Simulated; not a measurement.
# Ga4As4, r2SCAN: a self-consistent calculation at fixed positions

Program: an electronic-structure code (development build), plane waves with its own PAW datasets. The cell is strained, with displaced atoms. It was generated, and needn't be a real material.

## Input

Lengths are in Å, energies in eV and positions fractional. Keys for the starting density, mixing and convergence are left out.

```yaml
crystal:
  lattice:
    - [-2.796901, 5.666261, 2.834671]
    - [2.69535, -2.872998, 5.647524]
    - [2.87135, 2.906083, -0.071457]
  atoms:
    - { symbol: Ga, position: [0.962094, 0.030395, 0.978482] }
    - { symbol: Ga, position: [0.010667, 0.493086, 0.536045] }
    - { symbol: Ga, position: [0.482943, 0.730895, 0.772948] }
    - { symbol: Ga, position: [0.491956, 0.248543, 0.302701] }
    - { symbol: As, position: [0.118045, 0.172246, 0.420712] }
    - { symbol: As, position: [0.138544, 0.702928, 0.942044] }
    - { symbol: As, position: [0.647275, 0.917266, 0.178653] }
    - { symbol: As, position: [0.615051, 0.435467, 0.660818] }
kpoints:
  mp_grid: { grid: [3, 3, 5], shift: [0.0, 0.5, 0.0] }
magnetization:
  spin_polarized: false
scf:
  occupations: { method: gaussian, width: 0.251 }
  lower_state_search: "off"
hamiltonian:
  pseudopotentials: { kind: paw }
  xc: r2scan
basis:
  ecutwfc: 500
```

## Result

- Free energy: -34620.9654 eV per cell, -4327.6207 eV per atom (its zero depends on the PAW datasets)
- Energy extrapolated to zero smearing: -34620.9654 eV per cell
- Valence electrons: 112
- k-points at the start of the run: 23
- Spin: not polarised

Electrons near each atom are the smooth valence density's integral over a sphere (radii in Å: Ga 1.40, As 1.40). The spheres may overlap, only waves up to 11 Å⁻¹ are summed, and the values aren't ionic charges.

| Atom | Electrons |
|---|---|
| Ga 1 | 12.38 |
| Ga 2 | 12.00 |
| Ga 3 | 12.26 |
| Ga 4 | 12.14 |
| As 5 | 14.26 |
| As 6 | 14.22 |
| As 7 | 14.39 |
| As 8 | 14.36 |

Long-wave Fourier components of the smooth valence density, as its integral over the cell times exp(-iG·r), in electrons:

| h k l | d, Å | Re | Im |
|---|---|---|---|
| 0 1 0 | 6.792 | 0.22 | -0.39 |
| 1 0 0 | 6.540 | 0.12 | 0.42 |
| 1 -1 0 | 5.141 | 3.82 | 6.24 |
| 1 1 0 | 4.374 | 5.70 | 0.51 |
| 0 0 1 | 3.909 | -2.16 | 2.10 |
| 1 0 1 | 3.886 | 4.52 | 2.23 |
| 1 -1 1 | 3.501 | -1.66 | 5.71 |
| 0 1 1 | 3.406 | 2.52 | 3.23 |
| 0 2 0 | 3.396 | -2.52 | -3.00 |
| 0 1 -1 | 3.370 | 38.4 | 48.4 |
| 2 0 0 | 3.270 | 34.0 | -36.0 |
| 1 1 1 | 3.259 | 33.6 | 39.4 |
| 1 -2 0 | 3.233 | 39.8 | 44.4 |
| 2 -1 0 | 3.151 | -6.11 | 10.8 |

This state isn't known to be the ground state.
